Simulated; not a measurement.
# Se2CrAg, a composed functional: a self-consistent calculation at fixed positions

Program: an electronic-structure code (development build), plane waves with its own PAW datasets. The cell is a crystal's, with a point defect. It was generated, and needn't be a real material.

## Input

Lengths are in Å, energies in eV and positions fractional. Keys for the starting density, mixing and convergence are left out.

```yaml
crystal:
  lattice:
    - [1.857265, 3.113023, -0.076194]
    - [-1.924581, 3.151887, -0.058313]
    - [-1.936486, 0.914422, 6.973782]
  atoms:
    - { symbol: Se, position: [0.152656, 0.668617, 0.446445] }
    - { symbol: Cr, position: [0.003653, 0.972084, 0.02078], spin: 3.0 }
    - { symbol: Se, position: [0.275137, 0.44027, 0.847298] }
    - { symbol: Ag, position: [0.699856, 0.534535, 0.195572] }
kpoints:
  mp_grid: { grid: [6, 6, 3], shift: [0, 0, 0] }
magnetization:
  spin_polarized: true
scf:
  occupations: { method: fermi_dirac, width: 0.0175 }
hamiltonian:
  pseudopotentials: { kind: paw }
  xc: { exchange: pbe, correlation: pbe, exx: { coeff: 0.435 } }
basis:
  ecutwfc: 420
```

## Result

- Free energy: -21913.9206 eV per cell, -5478.4801 eV per atom (its zero depends on the PAW datasets)
- Energy extrapolated to zero smearing: -21913.9206 eV per cell
- Valence electrons: 65
- k-points at the start of the run: 56
- Spin: collinear
- Total spin moment of the cell: about 3.0 μB

Electrons near each atom are the smooth valence density's integral over a sphere (radii in Å: Se 1.40, Cr 1.40, Ag 1.40). The spheres may overlap, only waves up to 11 Å⁻¹ are summed, and the values aren't ionic charges. The spin moments are the program's own, from other spheres that don't overlap.

| Atom | Electrons | Spin moment, μB |
|---|---|---|
| Se 1 | 14.84 | -0.51 |
| Cr 2 | 13.51 | 3.39 |
| Se 3 | 15.14 | -0.27 |
| Ag 4 | 18.27 | 0.00 |

Long-wave Fourier components of the smooth valence density, as the integral over the cell of the density times exp(-iG·r), in electrons:

| h k l | d, Å | Re | Im |
|---|---|---|---|
| 0 0 1 | 6.982 | 13.0 | -10.9 |
| 0 0 2 | 3.491 | 4.43 | 7.20 |
| 0 1 1 | 3.222 | 13.9 | -4.90 |
| 1 0 0 | 3.155 | 10.2 | -8.00 |
| 0 1 0 | 3.131 | -19.0 | 10.1 |
| 1 1 0 | 3.115 | 13.2 | 9.42 |
| 1 0 -1 | 3.093 | -16.3 | 7.10 |
| 1 1 1 | 2.964 | -13.1 | -11.6 |
| 0 1 2 | 2.755 | 16.7 | 0.70 |
| 1 1 -1 | 2.739 | 19.6 | -0.06 |
| 1 0 1 | 2.698 | 16.8 | 4.58 |
| 0 1 -1 | 2.594 | -4.49 | -11.2 |
| 1 0 -2 | 2.585 | -5.06 | -13.5 |
| 1 1 2 | 2.457 | -9.54 | 10.8 |

This state isn't known to be the ground state.
